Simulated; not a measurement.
# P, PBE: a self-consistent calculation at fixed positions

Program: an electronic-structure code (development build), plane waves with its own PAW datasets. The system is an isolated atom, molecule or cluster in a periodic box.

## Input

Lengths are in Å, energies in eV and positions fractional. Keys for the starting density, mixing and convergence are left out.

```yaml
crystal:
  lattice:
    - [6.631901, 0.0, 0.0]
    - [0.0, 6.082617, 0.0]
    - [0.0, 0.0, 5.632321]
  atoms:
    - { symbol: P, position: [0.163496, 0.518018, 0.103104] }
kpoints:
  mp_grid: { grid: [1, 1, 1], shift: [0.0, 0.0, 0.0] }
magnetization:
  spin_polarized: false
scf:
  occupations: { method: fermi_dirac }
  lower_state_search: "off"
hamiltonian:
  pseudopotentials: { kind: paw }
  xc: pbe
basis:
  ecutwfc: 420
```

## Result

- Free energy: -750.5914 eV per cell, -750.5914 eV per atom (its zero depends on the PAW datasets)
- Energy extrapolated to zero smearing: -750.3841 eV per cell
- Valence electrons: 5
- k-points at the start of the run: 1
- Spin: not polarised

Electrons near each atom are the smooth valence density's integral over a sphere (radii in Å: P 1.39). The spheres may overlap, only waves up to 11 Å⁻¹ are summed, and the values aren't ionic charges.

| Atom | Electrons |
|---|---|
| P 1 | 3.71 |

Long-wave Fourier components of the smooth valence density, as its integral over the cell times exp(-iG·r), in electrons:

| h k l | d, Å | Re | Im |
|---|---|---|---|
| 1 0 0 | 6.632 | 2.04 | -3.37 |
| 0 1 0 | 6.083 | -3.77 | 0.43 |
| 0 0 1 | 5.632 | 2.92 | -2.21 |
| 1 1 0 | 4.483 | -1.26 | 2.74 |
| 1 -1 0 | 4.483 | -1.84 | 2.39 |
| 1 0 1 | 4.293 | -0.30 | -2.89 |
| 1 0 -1 | 4.293 | 2.70 | -1.08 |
| 0 1 1 | 4.133 | -2.03 | 1.93 |
| 0 1 -1 | 4.133 | -2.41 | -1.43 |
| 1 1 1 | 3.507 | 0.48 | 2.18 |
| 1 1 -1 | 3.507 | -1.97 | 1.06 |
| 1 -1 1 | 3.507 | -0.02 | 2.23 |
| 1 -1 -1 | 3.507 | -2.15 | 0.59 |
| 2 0 0 | 3.316 | -0.92 | -1.74 |

This state isn't known to be the ground state.
